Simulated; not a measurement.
# Li3Sn2S10, r2SCAN: a self-consistent calculation at fixed positions

Program: an electronic-structure code (development build), plane waves with its own PAW datasets. The cell is a crystal's, with a point defect. It was generated, and needn't be a real material.

## Input

Lengths are in Å, energies in eV and positions fractional. Keys for the starting density, mixing and convergence are left out.

```yaml
crystal:
  lattice:
    - [7.331818, 0.011351, -0.013897]
    - [0.016384, 10.595246, -0.006675]
    - [-0.007022, -0.002337, 3.705764]
  atoms:
    - { symbol: Li, position: [0.418908, 0.167168, 0.530696] }
    - { symbol: Li, position: [0.567023, 0.82794, 0.495022] }
    - { symbol: Li, position: [0.049652, 0.663829, 0.505089] }
    - { symbol: Sn, position: [0.016159, 0.002545, 0.99744] }
    - { symbol: Sn, position: [0.507482, 0.489792, 0.010293] }
    - { symbol: S, position: [0.812743, 0.073525, 0.519874] }
    - { symbol: S, position: [0.199743, 0.922634, 0.475633] }
    - { symbol: S, position: [0.312999, 0.430589, 0.500234] }
    - { symbol: S, position: [0.680948, 0.576839, 0.531442] }
    - { symbol: S, position: [0.156021, 0.212495, 0.042253] }
    - { symbol: S, position: [0.8285, 0.804595, 0.991845] }
    - { symbol: S, position: [0.666549, 0.296971, 0.006264] }
    - { symbol: S, position: [0.344121, 0.709584, 0.030037] }
    - { symbol: S, position: [0.487712, 0.004837, 0.023568] }
    - { symbol: S, position: [0.994853, 0.49242, 0.955404] }
kpoints:
  mp_grid: { grid: [3, 2, 5], shift: [0.0, 0.0, 0.5] }
magnetization:
  spin_polarized: false
scf:
  occupations: { method: fermi_dirac, width: 0.0266 }
  lower_state_search: "off"
hamiltonian:
  pseudopotentials: { kind: paw }
  xc: r2scan
basis:
  ecutwfc: 500
```

## Result

- Free energy: -21749.5489 eV per cell, -1449.9699 eV per atom (its zero depends on the PAW datasets)
- Energy extrapolated to zero smearing: -21749.5263 eV per cell
- Valence electrons: 97
- k-points at the start of the run: 16
- Spin: not polarised

Electrons near each atom are the smooth valence density's integral over a sphere (radii in Å: Li 1.40, Sn 1.40, S 1.32). The spheres may overlap, only waves up to 11 Å⁻¹ are summed, and the values aren't ionic charges.

| Atom | Electrons |
|---|---|
| Li 1 | 2.58 |
| Li 2 | 2.59 |
| Li 3 | 2.52 |
| Sn 4 | 12.47 |
| Sn 5 | 12.57 |
| S 6 | 5.20 |
| S 7 | 5.30 |
| S 8 | 5.29 |
| S 9 | 5.29 |
| S 10 | 5.11 |
| S 11 | 5.18 |
| S 12 | 5.14 |
| S 13 | 5.13 |
| S 14 | 5.01 |
| S 15 | 4.88 |

Long-wave Fourier components of the smooth valence density, as its integral over the cell times exp(-iG·r), in electrons:

| h k l | d, Å | Re | Im |
|---|---|---|---|
| 0 1 0 | 10.595 | 1.38 | 1.18 |
| 1 0 0 | 7.332 | -2.94 | -1.65 |
| 1 1 0 | 6.038 | 18.7 | -0.32 |
| 1 -1 0 | 6.020 | 20.8 | -2.91 |
| 0 2 0 | 5.298 | 23.1 | 0.11 |
| 1 2 0 | 4.300 | 2.87 | -3.02 |
| 1 -2 0 | 4.288 | -0.99 | 2.30 |
| 0 0 1 | 3.706 | 19.3 | -0.56 |
| 2 0 0 | 3.666 | 13.4 | -2.79 |
| 0 3 0 | 3.532 | -2.17 | -2.42 |
| 0 1 -1 | 3.499 | -0.49 | -1.69 |
| 0 1 1 | 3.497 | -0.62 | -3.86 |
| 2 1 0 | 3.468 | -3.74 | 1.05 |
| 2 -1 0 | 3.461 | 2.98 | 0.47 |

This state isn't known to be the ground state.
